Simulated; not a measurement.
# Gd3In3Au3, r2SCAN: a self-consistent calculation at fixed positions

Program: an electronic-structure code (development build), plane waves with its own PAW datasets. The cell is strained, with displaced atoms. It was generated, and needn't be a real material.

## Input

Lengths are in Å, energies in eV and positions fractional. Keys for the starting density, mixing and convergence are left out.

```yaml
crystal:
  lattice:
    - [3.575681, 6.411643, -0.019164]
    - [-3.857858, 6.574558, 0.017081]
    - [-0.018803, -0.000624, 3.88343]
  atoms:
    - { symbol: Gd, position: [0.592135, 0.407622, 0.495846] }
    - { symbol: Gd, position: [0.424791, 0.978792, 0.49026] }
    - { symbol: Gd, position: [0.990704, 0.592065, 0.516422] }
    - { symbol: In, position: [0.26828, 0.748146, 0.994769] }
    - { symbol: In, position: [0.752971, 0.995141, 0.010229] }
    - { symbol: In, position: [0.016982, 0.230538, 0.008423] }
    - { symbol: Au, position: [0.325629, 0.34752, 0.997975] }
    - { symbol: Au, position: [0.669864, 0.669629, 0.991592] }
    - { symbol: Au, position: [0.011696, 0.995807, 0.484987] }
kpoints:
  mp_grid: { grid: [3, 3, 5], shift: [0.5, 0.0, 0.5] }
magnetization:
  spin_polarized: true
scf:
  occupations: { method: fermi_dirac }
hamiltonian:
  pseudopotentials: { kind: paw }
  xc: r2scan
basis:
  ecutwfc: 500
```

## Result

- Free energy: -84370.6649 eV per cell, -9374.5183 eV per atom (its zero depends on the PAW datasets)
- Energy extrapolated to zero smearing: -84370.6035 eV per cell
- Valence electrons: 150
- k-points at the start of the run: 23
- Spin: collinear
- Total spin moment of the cell: about 22.0 μB

Electrons near each atom are the smooth valence density's integral over a sphere (radii in Å: Gd 1.40, In 1.40, Au 1.40). The spheres may overlap, only waves up to 11 Å⁻¹ are summed, and the values aren't ionic charges. The spin moments are the program's own, from other spheres that don't overlap.

| Atom | Electrons | Spin moment, μB |
|---|---|---|
| Gd 1 | 15.75 | 7.10 |
| Gd 2 | 15.81 | 7.08 |
| Gd 3 | 15.78 | 7.06 |
| In 4 | 11.76 | -0.01 |
| In 5 | 11.71 | -0.01 |
| In 6 | 11.73 | -0.01 |
| Au 7 | 18.07 | 0.01 |
| Au 8 | 18.18 | 0.01 |
| Au 9 | 18.23 | 0.00 |

Long-wave Fourier components of the smooth valence density, as its integral over the cell times exp(-iG·r), in electrons:

| h k l | d, Å | Re | Im |
|---|---|---|---|
| 0 1 0 | 6.571 | 0.94 | 3.90 |
| 1 1 0 | 6.488 | 0.58 | -2.40 |
| 1 0 0 | 6.329 | -0.21 | -0.28 |
| 0 0 1 | 3.883 | 4.18 | -0.98 |
| 1 2 0 | 3.811 | 19.3 | -12.3 |
| 1 -1 0 | 3.714 | 18.2 | -3.23 |
| 2 1 0 | 3.669 | 14.0 | 2.89 |
| 0 1 1 | 3.355 | -11.4 | -4.44 |
| 1 1 -1 | 3.333 | -9.04 | 3.23 |
| 1 1 1 | 3.331 | -10.0 | -1.00 |
| 0 1 -1 | 3.331 | -7.65 | 2.86 |
| 1 0 -1 | 3.323 | -9.01 | -1.74 |
| 1 0 1 | 3.297 | -8.96 | -1.83 |
| 0 2 0 | 3.286 | 13.3 | 3.14 |

This state isn't known to be the ground state.
